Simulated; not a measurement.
# CB2TbAuNi, PBE: a self-consistent calculation at fixed positions

Program: an electronic-structure code (development build), plane waves with its own PAW datasets. The cell is a crystal's, with a point defect. It was generated, and needn't be a real material.

## Input

Lengths are in Å, energies in eV and positions fractional. Keys for the starting density, mixing and convergence are left out.

```yaml
crystal:
  lattice:
    - [0.045671, 3.670075, -0.025555]
    - [3.682849, 0.045671, -0.068402]
    - [1.96499, 1.895506, -5.325582]
  atoms:
    - { symbol: C, position: [0.990814, 0.001702, 0.000609] }
    - { symbol: B, position: [0.142852, 0.137976, 0.722801] }
    - { symbol: B, position: [0.856054, 0.862904, 0.285871] }
    - { symbol: Tb, position: [0.503252, 0.504922, 0.998428] }
    - { symbol: Au, position: [0.744951, 0.245933, 0.507612] }
    - { symbol: Ni, position: [0.248061, 0.750275, 0.494304] }
kpoints:
  mp_grid: { grid: [5, 5, 4], shift: [0.5, 0.5, 0.0] }
magnetization:
  spin_polarized: false
scf:
  occupations: { method: fermi_dirac }
  lower_state_search: "off"
hamiltonian:
  pseudopotentials: { kind: paw }
  xc: pbe
basis:
  ecutwfc: 420
```

## Result

- Free energy: -29492.2866 eV per cell, -4915.3811 eV per atom (its zero depends on the PAW datasets)
- Energy extrapolated to zero smearing: -29491.8793 eV per cell
- Valence electrons: 66
- k-points at the start of the run: 51
- Spin: not polarised

Electrons near each atom are the smooth valence density's integral over a sphere (radii in Å: C 1.06, B 1.15, Tb 1.40, Au 1.40, Ni 1.38). The spheres may overlap, only waves up to 11 Å⁻¹ are summed, and the values aren't ionic charges.

| Atom | Electrons |
|---|---|
| C 1 | 4.21 |
| B 2 | 3.47 |
| B 3 | 3.37 |
| Tb 4 | 16.96 |
| Au 5 | 18.41 |
| Ni 6 | 18.10 |

Long-wave Fourier components of the smooth valence density, as its integral over the cell times exp(-iG·r), in electrons:

| h k l | d, Å | Re | Im |
|---|---|---|---|
| 0 0 1 | 5.276 | -14.0 | 0.35 |
| 0 1 1 | 3.516 | -7.32 | -1.24 |
| 1 0 1 | 3.480 | -8.90 | 1.68 |
| 1 0 0 | 3.451 | -8.28 | -1.06 |
| 0 1 0 | 3.435 | -7.56 | 1.87 |
| 0 0 2 | 2.638 | 33.4 | 0.25 |
| 1 1 1 | 2.631 | -8.22 | -1.10 |
| 0 1 2 | 2.591 | -11.7 | 2.72 |
| 1 -1 0 | 2.567 | -8.21 | 0.02 |
| 1 0 2 | 2.556 | -8.26 | -2.35 |
| 1 0 -1 | 2.522 | -8.74 | 3.03 |
| 0 1 -1 | 2.496 | -10.8 | -2.35 |
| 1 1 2 | 2.389 | 32.0 | 0.44 |
| 1 -1 -1 | 2.324 | 31.1 | 0.33 |

This state isn't known to be the ground state.
